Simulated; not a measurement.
# F4Ni2, a composed functional: a self-consistent calculation at fixed positions

Program: an electronic-structure code (development build), plane waves with its own PAW datasets. The cell is disordered. It was generated, and needn't be a real material.

## Input

Lengths are in Å, energies in eV and positions fractional. Keys for the starting density, mixing and convergence are left out.

```yaml
crystal:
  lattice:
    - [3.980059, -0.1626, 0.332788]
    - [0.675662, 5.801479, -0.195985]
    - [-0.679053, 0.163136, 2.944889]
  atoms:
    - { symbol: F, position: [0.773005, 0.114934, 0.284203] }
    - { symbol: F, position: [0.742574, 0.360878, 0.893065] }
    - { symbol: F, position: [0.46448, 0.350414, 0.349606] }
    - { symbol: F, position: [0.464472, 0.639707, 0.139546] }
    - { symbol: Ni, position: [0.006344, 0.638207, 0.544071] }
    - { symbol: Ni, position: [0.251852, 0.016504, 0.019716] }
kpoints:
  mp_grid: { grid: [5, 3, 6], shift: [0.0, 0.0, 0.5] }
magnetization:
  spin_polarized: false
scf:
  occupations: { method: fermi_dirac }
  lower_state_search: "off"
hamiltonian:
  pseudopotentials: { kind: paw }
  xc: { exchange: { slater: 0.23, rpbe: 0.77 }, correlation: lda }
basis:
  ecutwfc: 420
```

## Result

- Free energy: -14945.2720 eV per cell, -2490.8787 eV per atom (its zero depends on the PAW datasets)
- Energy extrapolated to zero smearing: -14945.0258 eV per cell
- Valence electrons: 64
- k-points at the start of the run: 45
- Spin: not polarised

Electrons near each atom are the smooth valence density's integral over a sphere (radii in Å: F 0.96, Ni 1.38). The spheres may overlap, only waves up to 11 Å⁻¹ are summed, and the values aren't ionic charges.

| Atom | Electrons |
|---|---|
| F 1 | 6.62 |
| F 2 | 6.60 |
| F 3 | 6.60 |
| F 4 | 6.62 |
| Ni 5 | 16.81 |
| Ni 6 | 16.88 |

Long-wave Fourier components of the smooth valence density, as its integral over the cell times exp(-iG·r), in electrons:

| h k l | d, Å | Re | Im |
|---|---|---|---|
| 0 1 0 | 5.829 | -1.61 | 1.21 |
| 1 0 0 | 3.945 | 3.68 | -6.24 |
| 1 1 0 | 3.382 | 5.40 | -0.94 |
| 1 -1 0 | 3.163 | -8.50 | -21.7 |
| 0 0 1 | 2.995 | 3.78 | -8.39 |
| 0 2 0 | 2.914 | 7.98 | -16.0 |
| 0 1 1 | 2.670 | 12.8 | -12.8 |
| 0 1 -1 | 2.658 | 20.7 | -3.37 |
| 1 0 -1 | 2.571 | -11.3 | -19.3 |
| 1 2 0 | 2.429 | -2.69 | -24.0 |
| 1 1 -1 | 2.390 | 7.25 | -20.9 |
| 1 -1 -1 | 2.317 | -1.42 | 4.17 |
| 1 -2 0 | 2.267 | 3.00 | 1.11 |
| 1 0 1 | 2.235 | -13.1 | 0.77 |

This state isn't known to be the ground state.
